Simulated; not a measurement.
# OCH, r2SCAN: a self-consistent calculation at fixed positions

Program: an electronic-structure code (development build), plane waves with its own PAW datasets. The system is an isolated atom, molecule or cluster in a periodic box.

## Input

Lengths are in Å, energies in eV and positions fractional. Keys for the starting density, mixing and convergence are left out.

```yaml
crystal:
  lattice:
    - [9.711931, 0.0, 0.0]
    - [0.0, 11.169935, 0.0]
    - [0.0, 0.0, 10.835467]
  atoms:
    - { symbol: O, position: [0.484843474, 0.57724484, 0.545379923] }
    - { symbol: C, position: [0.521590947, 0.507883829, 0.460567196], spin: 1.0 }
    - { symbol: H, position: [0.478409053, 0.42275516, 0.454620077] }
kpoints:
  mp_grid: { grid: [1, 1, 1], shift: [0.0, 0.0, 0.0] }
magnetization:
  spin_polarized: true
scf:
  occupations: { method: fermi_dirac, width: 0.018 }
hamiltonian:
  pseudopotentials: { kind: paw }
  xc: r2scan
basis:
  ecutwfc: 500
```

## Result

- Free energy: -832.7529 eV per cell, -277.5843 eV per atom (its zero depends on the PAW datasets)
- Energy extrapolated to zero smearing: -832.7529 eV per cell
- Valence electrons: 11
- k-points at the start of the run: 1
- Spin: collinear
- Total spin moment of the cell: about 1.0 μB

Electrons near each atom are the smooth valence density's integral over a sphere (radii in Å: O 0.95, C 1.06, H 0.66). The spheres may overlap, only waves up to 11 Å⁻¹ are summed, and the values aren't ionic charges. The spin moments are the program's own, from other spheres that don't overlap.

| Atom | Electrons | Spin moment, μB |
|---|---|---|
| O 1 | 5.80 | 0.19 |
| C 2 | 4.54 | 0.11 |
| H 3 | 0.92 | 0.06 |

Long-wave Fourier components of the smooth valence density, as its integral over the cell times exp(-iG·r), in electrons:

| h k l | d, Å | Re | Im |
|---|---|---|---|
| 0 1 0 | 11.170 | -9.83 | 2.64 |
| 0 0 1 | 10.835 | -10.2 | 0.52 |
| 1 0 0 | 9.712 | -10.4 | -0.14 |
| 0 1 1 | 7.777 | 8.28 | -2.81 |
| 0 1 -1 | 7.777 | 9.96 | -2.10 |
| 1 1 0 | 7.329 | 9.51 | -2.45 |
| 1 -1 0 | 7.329 | 9.17 | 2.60 |
| 1 0 1 | 7.232 | 9.99 | -0.38 |
| 1 0 -1 | 7.232 | 9.41 | 0.68 |
| 1 1 1 | 6.071 | -8.29 | 2.73 |
| 1 1 -1 | 6.071 | -9.38 | 1.80 |
| 1 -1 1 | 6.071 | -9.58 | -2.16 |
| 1 -1 -1 | 6.071 | -7.44 | -2.71 |
| 0 2 0 | 5.585 | 6.86 | -4.30 |

This state isn't known to be the ground state.
